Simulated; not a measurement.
# Cu4Sb2, PBE: a self-consistent calculation at fixed positions

Program: an electronic-structure code (development build), plane waves with its own PAW datasets. The cell is strained, with displaced atoms. It was generated, and needn't be a real material.

## Input

Lengths are in Å, energies in eV and positions fractional. Keys for the starting density, mixing and convergence are left out.

```yaml
crystal:
  lattice:
    - [4.126902, 0.001658, 0.024836]
    - [0.001658, 4.06766, -0.050396]
    - [0.037895, -0.076894, 6.304022]
  atoms:
    - { symbol: Cu, position: [0.013, 0.993889, 0.997967] }
    - { symbol: Cu, position: [0.521651, 0.514381, 0.988023] }
    - { symbol: Cu, position: [0.016599, 0.508786, 0.26454] }
    - { symbol: Cu, position: [0.495596, 0.017174, 0.740713] }
    - { symbol: Sb, position: [0.012458, 0.486254, 0.692236] }
    - { symbol: Sb, position: [0.482901, 0.999716, 0.305695] }
kpoints:
  mp_grid: { grid: [4, 5, 3], shift: [0.0, 0.5, 0.5] }
magnetization:
  spin_polarized: false
scf:
  occupations: { method: fermi_dirac }
  lower_state_search: "off"
hamiltonian:
  pseudopotentials: { kind: paw }
  xc: pbe
basis:
  ecutwfc: 420
```

## Result

- Free energy: -39469.3798 eV per cell, -6578.2300 eV per atom (its zero depends on the PAW datasets)
- Energy extrapolated to zero smearing: -39469.3497 eV per cell
- Valence electrons: 106
- k-points at the start of the run: 31
- Spin: not polarised

Electrons near each atom are the smooth valence density's integral over a sphere (radii in Å: Cu 1.40, Sb 1.40). The spheres may overlap, only waves up to 11 Å⁻¹ are summed, and the values aren't ionic charges.

| Atom | Electrons |
|---|---|
| Cu 1 | 18.52 |
| Cu 2 | 18.52 |
| Cu 3 | 18.48 |
| Cu 4 | 18.52 |
| Sb 5 | 13.06 |
| Sb 6 | 13.03 |

Long-wave Fourier components of the smooth valence density, as its integral over the cell times exp(-iG·r), in electrons:

| h k l | d, Å | Re | Im |
|---|---|---|---|
| 0 0 1 | 6.302 | 23.7 | 1.55 |
| 1 0 0 | 4.127 | 0.04 | -3.31 |
| 0 1 0 | 4.067 | 0.03 | 0.32 |
| 1 0 1 | 3.472 | -2.09 | -11.6 |
| 0 1 -1 | 3.456 | -2.50 | -8.96 |
| 1 0 -1 | 3.433 | 1.08 | 14.9 |
| 0 1 1 | 3.379 | 3.89 | 13.6 |
| 0 0 2 | 3.151 | -13.7 | 3.42 |
| 1 1 0 | 2.898 | -17.3 | -1.41 |
| 1 -1 0 | 2.895 | -17.0 | -3.12 |
| 1 -1 1 | 2.657 | 35.4 | -1.02 |
| 1 1 -1 | 2.642 | 33.9 | -4.61 |
| 1 1 1 | 2.624 | 34.8 | -2.60 |
| 1 -1 -1 | 2.605 | 33.7 | -3.73 |

This state isn't known to be the ground state.
